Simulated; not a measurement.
# HfF6Rb2, PBE with spin-orbit coupling: a self-consistent calculation at fixed positions

Program: an electronic-structure code (development build), plane waves with its own PAW datasets. The cell matches entry 1534288 of the Crystallography Open Database, at 1.002 times its volume per atom.

## Input

Lengths are in Å, energies in eV and positions fractional. Keys for the starting density, mixing and convergence are left out.

```yaml
crystal:
  lattice:
    - [6.137116, 0.0, 0.0]
    - [-3.068558, 5.314899, 0.0]
    - [0.0, 0.0, 4.817446]
  atoms:
    - { symbol: Hf, position: [0.0, 0.0, 0.0] }
    - { symbol: F, position: [0.167, 0.833, 0.206] }
    - { symbol: F, position: [0.167, 0.334, 0.206] }
    - { symbol: F, position: [0.666, 0.833, 0.206] }
    - { symbol: F, position: [0.833, 0.167, 0.794] }
    - { symbol: F, position: [0.334, 0.167, 0.794] }
    - { symbol: F, position: [0.833, 0.666, 0.794] }
    - { symbol: Rb, position: [0.3333, 0.6667, 0.691] }
    - { symbol: Rb, position: [0.6667, 0.3333, 0.309] }
kpoints:
  mp_grid: { grid: [4, 4, 4], shift: [0.0, 0.0, 0.5] }
magnetization:
  noncollinear: true
  spin_orbit: true
scf:
  occupations: { method: fermi_dirac, width: 0.0357 }
hamiltonian:
  pseudopotentials: { kind: paw_fr }
  xc: pbe
basis:
  ecutwfc: 420
```

## Result

- Free energy: -27139.7496 eV per cell, -3015.5277 eV per atom (its zero depends on the PAW datasets)
- Energy extrapolated to zero smearing: -27139.7496 eV per cell
- Valence electrons: 86
- k-points at the start of the run: 20
- Spin: spinor wavefunctions, with every site's spin moment under 0.01 μB

Electrons near each atom are the smooth valence density's integral over a sphere (radii in Å: Hf 1.40, F 0.96, Rb 1.40). The spheres may overlap, only waves up to 11 Å⁻¹ are summed, and the values aren't ionic charges.

| Atom | Electrons |
|---|---|
| Hf 1 | 24.37 |
| F 2 | 6.72 |
| F 3 | 6.72 |
| F 4 | 6.72 |
| F 5 | 6.72 |
| F 6 | 6.72 |
| F 7 | 6.72 |
| Rb 8 | 7.45 |
| Rb 9 | 7.45 |

Long-wave Fourier components of the smooth valence density, as its integral over the cell times exp(-iG·r), in electrons:

| h k l | d, Å | Re | Im |
|---|---|---|---|
| 1 0 0 | 5.315 | 21.8 | 0.00 |
| 0 1 0 | 5.315 | 21.8 | 0.00 |
| 1 -1 0 | 5.315 | 21.8 | 0.00 |
| 0 0 1 | 4.817 | 27.4 | 0.00 |
| 1 0 1 | 3.569 | 20.7 | 0.00 |
| 1 0 -1 | 3.569 | 24.3 | 0.00 |
| 0 1 1 | 3.569 | 24.3 | 0.00 |
| 0 1 -1 | 3.569 | 20.7 | 0.00 |
| 1 -1 1 | 3.569 | 24.3 | 0.00 |
| 1 -1 -1 | 3.569 | 20.7 | 0.00 |
| 1 1 0 | 3.069 | 14.9 | 0.00 |
| 2 -1 0 | 3.069 | 14.9 | 0.00 |
| 1 -2 0 | 3.069 | 14.9 | 0.00 |
| 2 0 0 | 2.657 | -3.03 | 0.00 |

This state isn't known to be the ground state.
